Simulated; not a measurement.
# C4Pr4, PBE +U: a self-consistent calculation at fixed positions

Program: an electronic-structure code (development build), plane waves with its own PAW datasets. The cell is a known structure type with other elements put in, at an estimated volume. It was generated, and needn't be a real material.

## Input

Lengths are in Å, energies in eV and positions fractional. Keys for the starting density, mixing and convergence are left out.

```yaml
crystal:
  lattice:
    - [3.74398812, 0.0, -4.27010299]
    - [1.87199406, -5.15217426, 0.0]
    - [3.74398812, 0.0, 4.27010299]
  atoms:
    - { symbol: C, position: [0.1612, 0.8552, 0.9112] }
    - { symbol: C, position: [0.6612, 0.8552, 0.4112] }
    - { symbol: C, position: [0.3388, 0.1448, 0.5888] }
    - { symbol: C, position: [0.8388, 0.1448, 0.0888] }
    - { symbol: Pr, position: [0.30589, 0.27644, 0.05589], spin: 2.0 }
    - { symbol: Pr, position: [0.80589, 0.27644, 0.55589], spin: 2.0 }
    - { symbol: Pr, position: [0.19411, 0.72356, 0.44411], spin: 2.0 }
    - { symbol: Pr, position: [0.69411, 0.72356, 0.94411], spin: 2.0 }
kpoints:
  mp_grid: { grid: [4, 4, 4], shift: [0.5, 0.5, 0.5] }
magnetization:
  spin_polarized: true
scf:
  occupations: { method: methfessel_paxton, width: 0.0457 }
hamiltonian:
  pseudopotentials: { kind: paw }
  xc: pbe
  hubbard:
    projectors: all-electron-ortho-atomic
    sites: [{ species: Pr, l: f, u_eff: 2.55 }]
basis:
  ecutwfc: 420
```

## Result

- Free energy: -28733.7437 eV per cell, -3591.7180 eV per atom (its zero depends on the PAW datasets)
- Energy extrapolated to zero smearing: -28733.7440 eV per cell
- Valence electrons: 68
- k-points at the start of the run: 32 (the crystal's symmetry wasn't imposed)
- Spin: collinear
- Total spin moment of the cell: about 11.2 μB

Electrons near each atom are the smooth valence density's integral over a sphere (radii in Å: C 1.06, Pr 1.40). The spheres may overlap, only waves up to 11 Å⁻¹ are summed, and the values aren't ionic charges. The spin moments are the program's own, from other spheres that don't overlap.

| Atom | Electrons | Spin moment, μB |
|---|---|---|
| C 1 | 3.29 | 0.14 |
| C 2 | 3.29 | 0.13 |
| C 3 | 3.29 | 0.13 |
| C 4 | 3.29 | 0.14 |
| Pr 5 | 10.37 | 2.17 |
| Pr 6 | 10.37 | 2.18 |
| Pr 7 | 10.37 | 2.18 |
| Pr 8 | 10.37 | 2.17 |

Long-wave Fourier components of the smooth valence density, as its integral over the cell times exp(-iG·r), in electrons:

| h k l | d, Å | Re | Im |
|---|---|---|---|
| 0 1 0 | 5.152 | 2.30 | 0.00 |
| 1 0 1 | 3.519 | -7.86 | 0.00 |
| 1 1 1 | 3.519 | -7.86 | 0.00 |
| 1 1 -1 | 3.288 | -16.5 | 0.00 |
| 1 -1 -1 | 3.288 | 16.5 | 0.00 |
| 0 0 2 | 2.716 | 18.3 | 0.00 |
| 0 1 2 | 2.716 | -18.3 | 0.00 |
| 2 0 0 | 2.716 | -18.3 | 0.00 |
| 2 1 0 | 2.716 | 18.3 | 0.00 |
| 1 0 -2 | 2.639 | 0.04 | 0.00 |
| 1 2 0 | 2.609 | 0.02 | 0.00 |
| 0 2 0 | 2.576 | -18.8 | 0.00 |
| 1 2 1 | 2.531 | 16.0 | 0.00 |
| 1 -1 1 | 2.531 | 16.0 | 0.00 |

This state isn't known to be the ground state. An open f shell has many self-consistent states, and a run often ends in a higher one.
